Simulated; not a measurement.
# Pr4Ni4Pb2, PBE: a self-consistent calculation at fixed positions

Program: an electronic-structure code (development build), plane waves with its own PAW datasets. The cell is a known structure type with other elements put in, then strained and with its atoms displaced. It was generated, and needn't be a real material.

## Input

Lengths are in Å, energies in eV and positions fractional. Keys for the starting density, mixing and convergence are left out.

```yaml
crystal:
  lattice:
    - [7.877638, -0.009048, -0.003824]
    - [-0.009048, 7.861117, -0.000334]
    - [-0.001792, -0.000157, 3.684303]
  atoms:
    - { symbol: Pr, position: [0.17412, 0.682767, 0.515609] }
    - { symbol: Pr, position: [0.316447, 0.161986, 0.511968] }
    - { symbol: Pr, position: [0.838954, 0.341397, 0.481844] }
    - { symbol: Pr, position: [0.682246, 0.830125, 0.487018] }
    - { symbol: Ni, position: [0.377303, 0.876026, 0.9847] }
    - { symbol: Ni, position: [0.118727, 0.365341, 0.01926] }
    - { symbol: Ni, position: [0.637828, 0.121045, 0.003016] }
    - { symbol: Ni, position: [0.874303, 0.632156, 0.007761] }
    - { symbol: Pb, position: [0.005513, 0.008622, 0.980553] }
    - { symbol: Pb, position: [0.497045, 0.491775, 0.034652] }
kpoints:
  mp_grid: { grid: [3, 3, 5], shift: [0.5, 0.5, 0.5] }
magnetization:
  spin_polarized: false
scf:
  occupations: { method: fermi_dirac }
  lower_state_search: "off"
hamiltonian:
  pseudopotentials: { kind: paw }
  xc: pbe
basis:
  ecutwfc: 420
```

## Result

- Free energy: -74912.3112 eV per cell, -7491.2311 eV per atom (its zero depends on the PAW datasets)
- Energy extrapolated to zero smearing: -74911.5094 eV per cell
- Valence electrons: 152
- k-points at the start of the run: 23
- Spin: not polarised

Electrons near each atom are the smooth valence density's integral over a sphere (radii in Å: Pr 1.40, Ni 1.38, Pb 1.40). The spheres may overlap, only waves up to 11 Å⁻¹ are summed, and the values aren't ionic charges.

| Atom | Electrons |
|---|---|
| Pr 1 | 10.44 |
| Pr 2 | 10.45 |
| Pr 3 | 10.46 |
| Pr 4 | 10.44 |
| Ni 5 | 17.49 |
| Ni 6 | 17.51 |
| Ni 7 | 17.42 |
| Ni 8 | 17.51 |
| Pb 9 | 12.13 |
| Pb 10 | 12.09 |

Long-wave Fourier components of the smooth valence density, as its integral over the cell times exp(-iG·r), in electrons:

| h k l | d, Å | Re | Im |
|---|---|---|---|
| 1 0 0 | 7.878 | 3.18 | 0.50 |
| 0 1 0 | 7.861 | 2.31 | -0.19 |
| 1 -1 0 | 5.571 | -17.2 | 0.81 |
| 1 1 0 | 5.558 | -18.9 | -3.01 |
| 2 0 0 | 3.939 | 0.02 | 0.49 |
| 0 2 0 | 3.931 | 0.89 | 0.81 |
| 0 0 1 | 3.684 | 48.5 | -2.40 |
| 2 -1 0 | 3.525 | 19.4 | -0.96 |
| 1 -2 0 | 3.520 | -24.5 | 2.77 |
| 2 1 0 | 3.518 | -26.4 | -3.18 |
| 1 2 0 | 3.514 | 17.1 | -0.03 |
| 1 0 -1 | 3.339 | -2.55 | 1.19 |
| 0 1 -1 | 3.336 | 3.52 | -6.80 |
| 1 0 1 | 3.336 | 2.68 | 1.51 |

This state isn't known to be the ground state.
